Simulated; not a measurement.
# Dy2As2, PBEsol +U: a self-consistent calculation at fixed positions

Program: an electronic-structure code (development build), plane waves with its own PAW datasets. The cell is a known structure type with other elements put in, at an estimated volume. It was generated, and needn't be a real material.

## Input

Lengths are in Å, energies in eV and positions fractional. Keys for the starting density, mixing and convergence are left out.

```yaml
crystal:
  lattice:
    - [5.71838163, 2.85919081, 2.85919081]
    - [2.85919081, 5.71838163, 2.85919081]
    - [2.85919081, 2.85919081, 5.71838163]
  atoms:
    - { symbol: Dy, position: [0.0, 0.0, 0.0], spin: 5.0 }
    - { symbol: Dy, position: [0.5, 0.5, 0.5], spin: -5.0 }
    - { symbol: As, position: [0.25, 0.25, 0.25] }
    - { symbol: As, position: [0.75, 0.75, 0.75] }
kpoints:
  mp_grid: { grid: [5, 5, 5], shift: [0.5, 0.5, 0.5] }
magnetization:
  spin_polarized: true
scf:
  occupations: { method: fermi_dirac }
hamiltonian:
  pseudopotentials: { kind: paw }
  xc: pbesol
  hubbard:
    sites: [{ species: Dy, l: f, u_eff: 5.97 }]
    projectors: all-electron-ortho-atomic
basis:
  ecutwfc: 420
```

## Result

- Free energy: -30623.3854 eV per cell, -7655.8463 eV per atom (its zero depends on the PAW datasets)
- Energy extrapolated to zero smearing: -30623.3753 eV per cell
- Valence electrons: 70
- k-points at the start of the run: 19
- Spin: collinear
- Total spin moment of the cell: about 0.0 μB

Electrons near each atom are the smooth valence density's integral over a sphere (radii in Å: Dy 1.40, As 1.40). The spheres may overlap, only waves up to 11 Å⁻¹ are summed, and the values aren't ionic charges. The spin moments are the program's own, from other spheres that don't overlap.

| Atom | Electrons | Spin moment, μB |
|---|---|---|
| Dy 1 | 17.75 | 5.02 |
| Dy 2 | 17.75 | -5.02 |
| As 3 | 14.29 | 0.00 |
| As 4 | 14.29 | 0.00 |

Long-wave Fourier components of the smooth valence density, as its integral over the cell times exp(-iG·r), in electrons:

| h k l | d, Å | Re | Im |
|---|---|---|---|
| 1 0 1 | 3.301 | 5.09 | 0.00 |
| 1 1 0 | 3.301 | 5.09 | 0.00 |
| 0 1 1 | 3.301 | 5.09 | 0.00 |
| 2 2 2 | 3.301 | 5.12 | 0.00 |
| 2 1 1 | 2.859 | 43.6 | 0.00 |
| 1 1 2 | 2.859 | 43.6 | 0.00 |
| 1 2 1 | 2.859 | 43.6 | 0.00 |
| 1 0 -1 | 2.022 | 31.6 | 0.00 |
| 1 -1 0 | 2.022 | 31.6 | 0.00 |
| 0 1 -1 | 2.022 | 31.6 | 0.00 |
| 3 3 2 | 2.022 | 31.6 | 0.00 |
| 3 2 3 | 2.022 | 31.6 | 0.00 |
| 2 3 3 | 2.022 | 31.6 | 0.00 |
| 2 0 0 | 1.724 | 1.83 | 0.00 |

This state isn't known to be the ground state. An open f shell has many self-consistent states, and a run often ends in a higher one.
